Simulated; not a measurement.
# Cs2NaVCl6, PBE: a self-consistent calculation at fixed positions

Program: an electronic-structure code (development build), plane waves with its own PAW datasets. The cell is strained, with displaced atoms. It was generated, and needn't be a real material.

## Input

Lengths are in Å, energies in eV and positions fractional. Keys for the starting density, mixing and convergence are left out.

```yaml
crystal:
  lattice:
    - [-0.075128, 5.309274, 5.229209]
    - [5.156211, 0.107717, 5.046363]
    - [5.263379, 5.233597, 0.000549]
  atoms:
    - { symbol: Cs, position: [0.274467, 0.233427, 0.241548] }
    - { symbol: Cs, position: [0.731158, 0.742731, 0.761137] }
    - { symbol: Na, position: [0.488459, 0.519991, 0.49413] }
    - { symbol: V, position: [0.999329, 0.998394, 0.998503] }
    - { symbol: Cl, position: [0.23295, 0.757209, 0.775712] }
    - { symbol: Cl, position: [0.771122, 0.229894, 0.764897] }
    - { symbol: Cl, position: [0.773516, 0.23148, 0.225384] }
    - { symbol: Cl, position: [0.237432, 0.77295, 0.216394] }
    - { symbol: Cl, position: [0.769513, 0.765564, 0.232291] }
    - { symbol: Cl, position: [0.229312, 0.229075, 0.76086] }
kpoints:
  mp_grid: { grid: [3, 3, 3], shift: [0.0, 0.5, 0.5] }
magnetization:
  spin_polarized: false
scf:
  occupations: { method: fermi_dirac }
  lower_state_search: "off"
hamiltonian:
  pseudopotentials: { kind: paw }
  xc: pbe
basis:
  ecutwfc: 420
```

## Result

- Free energy: -22233.6761 eV per cell, -2223.3676 eV per atom (its zero depends on the PAW datasets)
- Energy extrapolated to zero smearing: -22233.4936 eV per cell
- Valence electrons: 82
- k-points at the start of the run: 14
- Spin: not polarised

Electrons near each atom are the smooth valence density's integral over a sphere (radii in Å: Cs 1.40, Na 1.40, V 1.40, Cl 1.28). The spheres may overlap, only waves up to 11 Å⁻¹ are summed, and the values aren't ionic charges.

| Atom | Electrons |
|---|---|
| Cs 1 | 6.69 |
| Cs 2 | 6.69 |
| Na 3 | 8.24 |
| V 4 | 12.09 |
| Cl 5 | 6.24 |
| Cl 6 | 6.23 |
| Cl 7 | 6.23 |
| Cl 8 | 6.25 |
| Cl 9 | 6.25 |
| Cl 10 | 6.25 |

Long-wave Fourier components of the smooth valence density, as the integral over the cell of the density times exp(-iG·r), in electrons:

| h k l | d, Å | Re | Im |
|---|---|---|---|
| 1 0 0 | 6.134 | 5.80 | -0.56 |
| 1 1 1 | 6.016 | 8.42 | 0.56 |
| 0 0 1 | 6.014 | 8.81 | -0.06 |
| 0 1 0 | 5.850 | 7.52 | 1.18 |
| 0 1 1 | 5.245 | 18.2 | -0.64 |
| 1 0 1 | 5.215 | 18.2 | 0.98 |
| 1 1 0 | 5.133 | 18.2 | -1.39 |
| 1 0 -1 | 3.735 | 16.3 | -0.33 |
| 2 1 1 | 3.725 | 16.4 | 0.48 |
| 1 1 2 | 3.711 | 16.5 | 0.58 |
| 1 -1 0 | 3.685 | 16.0 | 1.13 |
| 1 2 1 | 3.605 | 16.0 | -0.48 |
| 0 1 -1 | 3.595 | 16.0 | 0.48 |
| 1 -1 -1 | 3.191 | 2.08 | -1.28 |

This state isn't known to be the ground state.
